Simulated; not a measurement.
# PdLi2O2, r2SCAN +U with spin-orbit coupling: a self-consistent calculation at fixed positions

Program: an electronic-structure code (development build), plane waves with its own PAW datasets. The cell matches entry 1528454 of the Crystallography Open Database, at 0.997 times its volume per atom.

## Input

Lengths are in Å, energies in eV and positions fractional. Keys for the starting density, mixing and convergence are left out.

```yaml
crystal:
  lattice:
    - [0.0, 2.971969, 0.0]
    - [3.73619, 0.0, 0.0]
    - [1.868095, 1.485985, -4.672236]
  atoms:
    - { symbol: Pd, position: [0.0, 0.0, 0.0], spin: 1, spin_axis: [0.35605, 0.28322, -0.89051] }
    - { symbol: Li, position: [0.265, 0.265, 0.47] }
    - { symbol: Li, position: [0.735, 0.735, 0.53] }
    - { symbol: O, position: [0.643, 0.143, 0.714] }
    - { symbol: O, position: [0.357, 0.857, 0.286] }
kpoints:
  mp_grid: { grid: [6, 5, 4], shift: [0.0, 0.5, 0.0] }
magnetization:
  noncollinear: true
  spin_orbit: true
scf:
  occupations: { method: fermi_dirac }
hamiltonian:
  pseudopotentials: { kind: paw_fr }
  xc: r2scan
  hubbard:
    projectors: all-electron-ortho-atomic
    sites: [{ species: Pd, l: d, u_eff: 2.73 }]
basis:
  ecutwfc: 500
```

## Result

- Free energy: -8526.8841 eV per cell, -1705.3768 eV per atom (its zero depends on the PAW datasets)
- Energy extrapolated to zero smearing: -8526.8841 eV per cell
- Valence electrons: 36
- k-points at the start of the run: 62
- Spin: spinor wavefunctions, with every site's spin moment under 0.01 μB

Electrons near each atom are the smooth valence density's integral over a sphere (radii in Å: Pd 1.40, Li 1.40, O 0.95). The spheres may overlap, only waves up to 11 Å⁻¹ are summed, and the values aren't ionic charges.

| Atom | Electrons |
|---|---|
| Pd 1 | 17.75 |
| Li 2 | 3.93 |
| Li 3 | 3.93 |
| O 4 | 5.77 |
| O 5 | 5.77 |

Eigenvalues of the Hubbard occupation matrices (spin and orbital together):

- Pd 1 4d: 0.44 0.44 0.95 0.95 0.99 0.99 0.99 0.99 1.00 1.00

Long-wave Fourier components of the smooth valence density, as its integral over the cell times exp(-iG·r), in electrons:

| h k l | d, Å | Re | Im |
|---|---|---|---|
| 0 0 1 | 4.672 | 7.78 | 0.00 |
| 0 1 0 | 3.469 | 18.4 | 0.00 |
| 0 1 1 | 3.469 | 18.4 | 0.00 |
| 1 0 1 | 2.832 | 5.40 | 0.00 |
| 1 0 0 | 2.832 | 5.40 | 0.00 |
| 0 1 2 | 2.393 | 3.39 | 0.00 |
| 0 1 -1 | 2.393 | 3.39 | 0.00 |
| 0 0 2 | 2.336 | 5.78 | 0.00 |
| 1 1 1 | 2.326 | 5.07 | 0.00 |
| 1 -1 0 | 2.326 | 5.07 | 0.00 |
| 1 0 2 | 2.150 | 15.4 | 0.00 |
| 1 0 -1 | 2.150 | 15.4 | 0.00 |
| 1 1 2 | 2.082 | 6.37 | 0.00 |
| 1 -1 1 | 2.082 | 6.37 | 0.00 |

This state isn't known to be the ground state.
